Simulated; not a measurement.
# F9In3, a composed functional: a self-consistent calculation at fixed positions

Program: an electronic-structure code (development build), plane waves with its own PAW datasets. The cell is a known structure type with other elements put in, then strained and with its atoms displaced. It was generated, and needn't be a real material.

## Input

Lengths are in Å, energies in eV and positions fractional. Keys for the starting density, mixing and convergence are left out.

```yaml
crystal:
  lattice:
    - [4.082362, 6.855902, 0.042912]
    - [-4.057183, 6.841365, 0.058718]
    - [-0.008112, 0.030113, 4.100813]
  atoms:
    - { symbol: F, position: [0.212333, 0.18283, 0.008311] }
    - { symbol: F, position: [0.762034, 0.450793, 0.002804] }
    - { symbol: F, position: [0.581382, 0.226799, 0.056139] }
    - { symbol: F, position: [0.786479, 0.795659, 0.949399] }
    - { symbol: F, position: [0.207407, 0.56149, 0.056172] }
    - { symbol: F, position: [0.458412, 0.765908, 0.948443] }
    - { symbol: F, position: [0.497596, 0.513014, 0.523819] }
    - { symbol: F, position: [0.528964, 0.966725, 0.45258] }
    - { symbol: F, position: [0.994951, 0.517223, 0.536858] }
    - { symbol: In, position: [0.490592, 0.48308, 0.009698] }
    - { symbol: In, position: [0.496325, 0.999315, 0.006601] }
    - { symbol: In, position: [0.956298, 0.511402, 0.990143] }
kpoints:
  mp_grid: { grid: [3, 3, 5], shift: [0.5, 0.5, 0.5] }
magnetization:
  spin_polarized: false
scf:
  occupations: { method: fermi_dirac }
  lower_state_search: "off"
hamiltonian:
  pseudopotentials: { kind: paw }
  xc: { exchange: slater, correlation: lda }
basis:
  ecutwfc: 420
```

## Result

- Free energy: -23517.0390 eV per cell, -1959.7532 eV per atom (its zero depends on the PAW datasets)
- Energy extrapolated to zero smearing: -23517.0390 eV per cell
- Valence electrons: 102
- k-points at the start of the run: 23
- Spin: not polarised

Electrons near each atom are the smooth valence density's integral over a sphere (radii in Å: F 0.96, In 1.40). The spheres may overlap, only waves up to 11 Å⁻¹ are summed, and the values aren't ionic charges.

| Atom | Electrons |
|---|---|
| F 1 | 6.66 |
| F 2 | 6.81 |
| F 3 | 6.78 |
| F 4 | 6.72 |
| F 5 | 6.68 |
| F 6 | 6.71 |
| F 7 | 6.72 |
| F 8 | 6.76 |
| F 9 | 6.73 |
| In 10 | 12.10 |
| In 11 | 11.87 |
| In 12 | 12.00 |

Long-wave Fourier components of the smooth valence density, as its integral over the cell times exp(-iG·r), in electrons:

| h k l | d, Å | Re | Im |
|---|---|---|---|
| 1 0 0 | 7.008 | -25.3 | 5.16 |
| 0 1 0 | 6.986 | -24.3 | 3.31 |
| 1 1 0 | 6.848 | -23.1 | -1.85 |
| 0 0 1 | 4.101 | 45.0 | -0.65 |
| 1 -1 0 | 4.070 | -13.9 | -2.27 |
| 2 1 0 | 3.988 | -18.1 | -3.08 |
| 1 2 0 | 3.976 | -18.6 | -5.67 |
| 0 1 1 | 3.553 | -12.9 | -4.20 |
| 1 0 1 | 3.546 | -11.1 | 5.32 |
| 1 1 1 | 3.541 | -2.69 | -3.33 |
| 1 0 -1 | 3.533 | -6.32 | -1.36 |
| 0 1 -1 | 3.519 | -2.43 | -0.11 |
| 2 0 0 | 3.504 | 27.7 | -0.14 |
| 1 1 -1 | 3.495 | -12.1 | -0.43 |

This state isn't known to be the ground state.
